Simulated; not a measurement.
# La4Sb4, PBE: a self-consistent calculation at fixed positions

Program: an electronic-structure code (development build), plane waves with its own PAW datasets. The cell is a slab in vacuum. It was generated, and needn't be a real material.

## Input

Lengths are in Å, energies in eV and positions fractional. Keys for the starting density, mixing and convergence are left out.

```yaml
crystal:
  lattice:
    - [7.712955, 0.0, 0.0]
    - [2.264065, -8.192337, 0.0]
    - [0.0, 0.0, 15.235418]
  atoms:
    - { symbol: La, position: [0.982528, 0.159899, 0.031228] }
    - { symbol: La, position: [0.935302, 0.778911, 0.051546] }
    - { symbol: La, position: [0.339882, 0.601022, 0.132593] }
    - { symbol: La, position: [0.329302, 0.184388, 0.158434] }
    - { symbol: Sb, position: [0.010884, 0.449751, 0.152136] }
    - { symbol: Sb, position: [0.643675, 0.326737, 0.141965] }
    - { symbol: Sb, position: [0.120948, 0.956092, 0.169479] }
    - { symbol: Sb, position: [0.550222, 0.826102, 0.121348] }
kpoints:
  mp_grid: { grid: [3, 3, 1], shift: [0.0, 0.5, 0.0] }
magnetization:
  spin_polarized: false
scf:
  occupations: { method: fermi_dirac }
  lower_state_search: "off"
hamiltonian:
  pseudopotentials: { kind: paw }
  xc: pbe
basis:
  ecutwfc: 420
```

## Result

- Free energy: -50936.1258 eV per cell, -6367.0157 eV per atom (its zero depends on the PAW datasets)
- Energy extrapolated to zero smearing: -50935.9744 eV per cell
- Valence electrons: 104
- k-points at the start of the run: 5
- Spin: not polarised

Electrons near each atom are the smooth valence density's integral over a sphere (radii in Å: La 1.40, Sb 1.40). The spheres may overlap, only waves up to 11 Å⁻¹ are summed, and the values aren't ionic charges.

| Atom | Electrons |
|---|---|
| La 1 | 8.40 |
| La 2 | 8.34 |
| La 3 | 8.42 |
| La 4 | 8.42 |
| Sb 5 | 13.24 |
| Sb 6 | 13.24 |
| Sb 7 | 13.42 |
| Sb 8 | 13.23 |

Long-wave Fourier components of the smooth valence density, as its integral over the cell times exp(-iG·r), in electrons:

| h k l | d, Å | Re | Im |
|---|---|---|---|
| 0 0 1 | 15.235 | 68.3 | -68.5 |
| 0 1 0 | 8.192 | 3.07 | -2.13 |
| 0 0 2 | 7.618 | -2.98 | -78.4 |
| 1 0 0 | 7.434 | 10.0 | -6.23 |
| 0 1 1 | 7.215 | -0.01 | 1.05 |
| 0 1 -1 | 7.215 | 5.64 | 0.04 |
| 1 0 1 | 6.681 | 0.24 | -2.05 |
| 1 0 -1 | 6.681 | 16.4 | 1.35 |
| 1 1 0 | 6.422 | 5.40 | -10.8 |
| 1 1 1 | 5.918 | -4.64 | -8.72 |
| 1 1 -1 | 5.918 | 11.8 | -3.53 |
| 0 1 2 | 5.579 | 2.98 | 6.65 |
| 0 1 -2 | 5.579 | 3.81 | 3.04 |
| 1 0 2 | 5.321 | 1.22 | 9.35 |

This state isn't known to be the ground state.
